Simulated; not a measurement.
# O6TaEuBa2, r2SCAN: a self-consistent calculation at fixed positions

Program: an electronic-structure code (development build), plane waves with its own PAW datasets. The cell is a known structure type with other elements put in, at an estimated volume. It was generated, and needn't be a real material.

## Input

Lengths are in Å, energies in eV and positions fractional. Keys for the starting density, mixing and convergence are left out.

```yaml
crystal:
  lattice:
    - [0.0, 5.916913, 0.0]
    - [5.916913, 0.0, 0.0]
    - [2.958456, 2.958456, -4.196262]
  atoms:
    - { symbol: O, position: [0.278, 0.242, 0.0] }
    - { symbol: O, position: [0.242, 0.722, 0.0] }
    - { symbol: O, position: [0.722, 0.758, 0.0] }
    - { symbol: O, position: [0.758, 0.278, 0.0] }
    - { symbol: Ta, position: [0.5, 0.5, 0.0] }
    - { symbol: O, position: [0.269, 0.269, 0.462] }
    - { symbol: O, position: [0.731, 0.731, 0.538] }
    - { symbol: Eu, position: [0.0, 0.0, 0.0], spin: 7.0 }
    - { symbol: Ba, position: [0.75, 0.25, 0.5] }
    - { symbol: Ba, position: [0.25, 0.75, 0.5] }
kpoints:
  mp_grid: { grid: [4, 4, 4], shift: [0.0, 0.0, 0.0] }
magnetization:
  spin_polarized: true
  magnetic_field: -140.45
scf:
  occupations: { method: fermi_dirac }
hamiltonian:
  pseudopotentials: { kind: paw }
  xc: r2scan
basis:
  ecutwfc: 500
```

## Result

- Free energy: -34081.6662 eV per cell, -3408.1666 eV per atom (its zero depends on the PAW datasets)
- Energy extrapolated to zero smearing: -34081.6566 eV per cell
- Valence electrons: 86
- k-points at the start of the run: 36 (the crystal's symmetry wasn't imposed)
- Spin: collinear
- Total spin moment of the cell: about -6.0 μB

Electrons near each atom are the smooth valence density's integral over a sphere (radii in Å: O 0.95, Ta 1.40, Eu 1.40, Ba 1.40). The spheres may overlap, only waves up to 11 Å⁻¹ are summed, and the values aren't ionic charges. The spin moments are the program's own, from other spheres that don't overlap.

| Atom | Electrons | Spin moment, μB |
|---|---|---|
| O 1 | 5.78 | 0.02 |
| O 2 | 5.78 | 0.02 |
| O 3 | 5.78 | 0.02 |
| O 4 | 5.78 | 0.02 |
| Ta 5 | 11.93 | 0.00 |
| O 6 | 5.80 | 0.01 |
| O 7 | 5.80 | 0.01 |
| Eu 8 | 15.12 | -5.83 |
| Ba 9 | 7.37 | 0.00 |
| Ba 10 | 7.37 | 0.00 |

Long-wave Fourier components of the smooth valence density, as its integral over the cell times exp(-iG·r), in electrons:

| h k l | d, Å | Re | Im |
|---|---|---|---|
| 0 1 0 | 4.836 | 0.99 | 0.00 |
| 1 0 0 | 4.836 | 0.98 | 0.00 |
| 0 1 1 | 4.836 | 0.99 | 0.00 |
| 1 0 1 | 4.836 | 0.98 | 0.00 |
| 0 0 1 | 4.196 | 20.9 | 0.00 |
| 1 -1 0 | 4.184 | 20.3 | 0.00 |
| 1 1 1 | 4.184 | 20.3 | 0.00 |
| 1 1 0 | 2.963 | 13.5 | 0.00 |
| 1 -1 1 | 2.963 | 13.5 | 0.00 |
| 1 -1 -1 | 2.963 | 13.5 | 0.00 |
| 1 1 2 | 2.963 | 13.5 | 0.00 |
| 0 2 1 | 2.958 | 14.0 | 0.00 |
| 2 0 1 | 2.958 | 14.0 | 0.00 |
| 0 1 -1 | 2.529 | 4.77 | 0.00 |

This state isn't known to be the ground state.
